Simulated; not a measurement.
# F3Mo, HSE06: a self-consistent calculation at fixed positions

Program: an electronic-structure code (development build), plane waves with its own PAW datasets. The cell matches entry 2311072 of the Crystallography Open Database, at 0.992 times its volume per atom.

## Input

Lengths are in Å, energies in eV and positions fractional. Keys for the starting density, mixing and convergence are left out.

```yaml
crystal:
  lattice:
    - [3.888448, 0.0, 0.0]
    - [0.0, 3.888448, 0.0]
    - [0.0, 0.0, 3.888448]
  atoms:
    - { symbol: F, position: [0.5, 0.0, 0.0], spin: 0.0 }
    - { symbol: F, position: [0.0, 0.5, 0.0], spin: 0.0 }
    - { symbol: F, position: [0.0, 0.0, 0.5], spin: 0.0 }
    - { symbol: Mo, position: [0.0, 0.0, 0.0], spin: 2.0 }
kpoints:
  mp_grid: { grid: [3, 3, 3], shift: [0, 0, 0] }
magnetization:
  spin_polarized: true
scf:
  occupations: { method: gaussian, width: 0.0459 }
hamiltonian:
  pseudopotentials: { kind: paw }
  xc: hse06
basis:
  ecutwfc: 420
```

## Result

The hybrid ran on the mesh above. Its free energy and density were then corrected to a 5×5×5 mesh, by adding the change that a PBE run showed between the two meshes.

- Free energy: -7383.1437 eV per cell, -1845.7859 eV per atom (its zero depends on the PAW datasets)
- Valence electrons: 35
- k-points at the start of the run: 4
- Spin: collinear
- Total spin moment of the cell: about 2.8 μB

Electrons near each atom are the smooth valence density's integral over a sphere (radii in Å: F 0.96, Mo 1.40). The spheres may overlap, only waves up to 11 Å⁻¹ are summed, and the values aren't ionic charges. The spin moments are the program's own, from other spheres that don't overlap.

| Atom | Electrons | Spin moment, μB |
|---|---|---|
| F 1 | 6.88 | 0.09 |
| F 2 | 6.88 | 0.09 |
| F 3 | 6.88 | 0.09 |
| Mo 4 | 13.42 | 1.58 |

Long-wave Fourier components of the smooth valence density, as the integral over the cell of the density times exp(-iG·r), in electrons:

| h k l | d, Å | Re | Im |
|---|---|---|---|
| 0 0 1 | 3.888 | 15.5 | 0.00 |
| 0 1 0 | 3.888 | 15.5 | 0.00 |
| 1 0 0 | 3.888 | 15.5 | 0.00 |
| 0 1 1 | 2.749 | 1.76 | 0.00 |
| 0 1 -1 | 2.749 | 1.76 | 0.00 |
| 1 0 1 | 2.749 | 1.76 | 0.00 |
| 1 0 -1 | 2.749 | 1.76 | 0.00 |
| 1 1 0 | 2.749 | 1.76 | 0.00 |
| 1 -1 0 | 2.749 | 1.76 | 0.00 |
| 1 1 1 | 2.245 | -8.05 | 0.00 |
| 1 1 -1 | 2.245 | -8.05 | 0.00 |
| 1 -1 1 | 2.245 | -8.05 | 0.00 |
| 1 -1 -1 | 2.245 | -8.05 | 0.00 |
| 0 0 2 | 1.944 | 15.9 | 0.00 |

This state isn't known to be the ground state. The atoms' spin moments are those before the correction to the finer mesh.
